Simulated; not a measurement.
# Si2ErPd2, PBE: a self-consistent calculation at fixed positions

Program: an electronic-structure code (development build), plane waves with its own PAW datasets. The cell is strained, with displaced atoms. It was generated, and needn't be a real material.

## Input

Lengths are in Å, energies in eV and positions fractional. Keys for the starting density, mixing and convergence are left out.

```yaml
crystal:
  lattice:
    - [0.005305, 4.065038, 0.001038]
    - [4.061307, 0.005305, -0.002898]
    - [2.036813, 2.033915, -4.91099]
  atoms:
    - { symbol: Si, position: [0.389722, 0.38303, 0.228253] }
    - { symbol: Si, position: [0.618416, 0.626559, 0.767492] }
    - { symbol: Er, position: [0.021235, 0.986039, 0.997862] }
    - { symbol: Pd, position: [0.75069, 0.253958, 0.507111] }
    - { symbol: Pd, position: [0.224027, 0.739169, 0.505426] }
kpoints:
  mp_grid: { grid: [5, 5, 4], shift: [0.0, 0.5, 0.0] }
magnetization:
  spin_polarized: false
scf:
  occupations: { method: fermi_dirac }
  lower_state_search: "off"
hamiltonian:
  pseudopotentials: { kind: paw }
  xc: pbe
basis:
  ecutwfc: 420
```

## Result

- Free energy: -27307.5296 eV per cell, -5461.5059 eV per atom (its zero depends on the PAW datasets)
- Energy extrapolated to zero smearing: -27307.2299 eV per cell
- Valence electrons: 66
- k-points at the start of the run: 51
- Spin: not polarised

Electrons near each atom are the smooth valence density's integral over a sphere (radii in Å: Si 1.40, Er 1.40, Pd 1.40). The spheres may overlap, only waves up to 11 Å⁻¹ are summed, and the values aren't ionic charges.

| Atom | Electrons |
|---|---|
| Si 1 | 3.82 |
| Si 2 | 3.95 |
| Er 3 | 20.03 |
| Pd 4 | 17.66 |
| Pd 5 | 17.67 |

Long-wave Fourier components of the smooth valence density, as the integral over the cell of the density times exp(-iG·r), in electrons:

| h k l | d, Å | Re | Im |
|---|---|---|---|
| 0 0 1 | 4.910 | -11.2 | 1.45 |
| 1 0 0 | 3.757 | 15.9 | -1.96 |
| 1 0 1 | 3.755 | 11.3 | -2.06 |
| 0 1 1 | 3.755 | 15.0 | 1.70 |
| 0 1 0 | 3.751 | 12.6 | 1.51 |
| 1 1 1 | 2.877 | -6.23 | -1.93 |
| 1 -1 0 | 2.869 | -6.76 | -4.39 |
| 0 1 2 | 2.550 | 12.3 | 1.54 |
| 1 0 -1 | 2.550 | 11.8 | -2.11 |
| 1 0 2 | 2.549 | 15.4 | -1.38 |
| 0 1 -1 | 2.547 | 14.4 | 0.98 |
| 1 1 2 | 2.483 | 32.1 | 0.20 |
| 1 1 0 | 2.482 | 31.9 | 1.38 |
| 1 -1 -1 | 2.479 | 31.8 | -1.03 |

This state isn't known to be the ground state. Spin polarisation was switched off, and a magnetic state may lie much lower.
